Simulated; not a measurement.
# LiAl2O6Br, r2SCAN: a self-consistent calculation at fixed positions

Program: an electronic-structure code (development build), plane waves with its own PAW datasets. The cell is a known structure type with other elements put in, then strained and with its atoms displaced. It was generated, and needn't be a real material.

## Input

Lengths are in Å, energies in eV and positions fractional. Keys for the starting density, mixing and convergence are left out.

```yaml
crystal:
  lattice:
    - [5.04889, 0.020944, 0.126972]
    - [-2.506307, 4.406362, -0.148313]
    - [0.178175, -0.137449, 7.188728]
  atoms:
    - { symbol: Li, position: [0.998015, 0.974006, 0.966643] }
    - { symbol: Al, position: [0.36287, 0.687593, 0.993749] }
    - { symbol: Al, position: [0.740547, 0.37369, 0.973945] }
    - { symbol: O, position: [0.993208, 0.669861, 0.140924] }
    - { symbol: O, position: [0.298527, 0.312543, 0.132586] }
    - { symbol: O, position: [0.647552, 0.012639, 0.129596] }
    - { symbol: O, position: [0.355081, 0.053713, 0.919179] }
    - { symbol: O, position: [0.635922, 0.63162, 0.860799] }
    - { symbol: O, position: [0.997013, 0.375636, 0.84655] }
    - { symbol: Br, position: [0.989587, 0.003192, 0.516124] }
kpoints:
  mp_grid: { grid: [4, 4, 3], shift: [0.0, 0.0, 0.5] }
magnetization:
  spin_polarized: false
scf:
  occupations: { method: gaussian, width: 0.2125 }
  lower_state_search: "off"
hamiltonian:
  pseudopotentials: { kind: paw }
  xc: r2scan
basis:
  ecutwfc: 500
```

## Result

- Free energy: -7483.1014 eV per cell, -748.3101 eV per atom (its zero depends on the PAW datasets)
- Energy extrapolated to zero smearing: -7482.9498 eV per cell
- Valence electrons: 52
- k-points at the start of the run: 26
- Spin: not polarised

Electrons near each atom are the smooth valence density's integral over a sphere (radii in Å: Li 1.40, Al 1.40, O 0.95, Br 1.40). The spheres may overlap, only waves up to 11 Å⁻¹ are summed, and the values aren't ionic charges.

| Atom | Electrons |
|---|---|
| Li 1 | 4.49 |
| Al 2 | 3.52 |
| Al 3 | 4.83 |
| O 4 | 5.55 |
| O 5 | 5.34 |
| O 6 | 5.53 |
| O 7 | 5.58 |
| O 8 | 5.69 |
| O 9 | 5.75 |
| Br 10 | 5.60 |

Long-wave Fourier components of the smooth valence density, as its integral over the cell times exp(-iG·r), in electrons:

| h k l | d, Å | Re | Im |
|---|---|---|---|
| 0 0 1 | 7.178 | 24.2 | 0.65 |
| 0 1 0 | 4.414 | 3.58 | -1.66 |
| 1 0 0 | 4.398 | 5.08 | 0.16 |
| 1 -1 0 | 4.362 | 4.42 | -1.55 |
| 1 -1 1 | 3.835 | -4.24 | -1.29 |
| 0 1 -1 | 3.827 | -3.00 | 2.05 |
| 1 0 1 | 3.792 | -5.69 | -0.80 |
| 1 0 -1 | 3.710 | -2.31 | -1.50 |
| 0 1 1 | 3.697 | -1.56 | -4.05 |
| 1 -1 -1 | 3.628 | -2.28 | -3.95 |
| 0 0 2 | 3.589 | 5.24 | -0.37 |
| 1 -1 2 | 2.860 | 4.19 | -1.62 |
| 0 1 -2 | 2.839 | 7.29 | 2.67 |
| 1 0 2 | 2.815 | -0.06 | -3.04 |

This state isn't known to be the ground state.
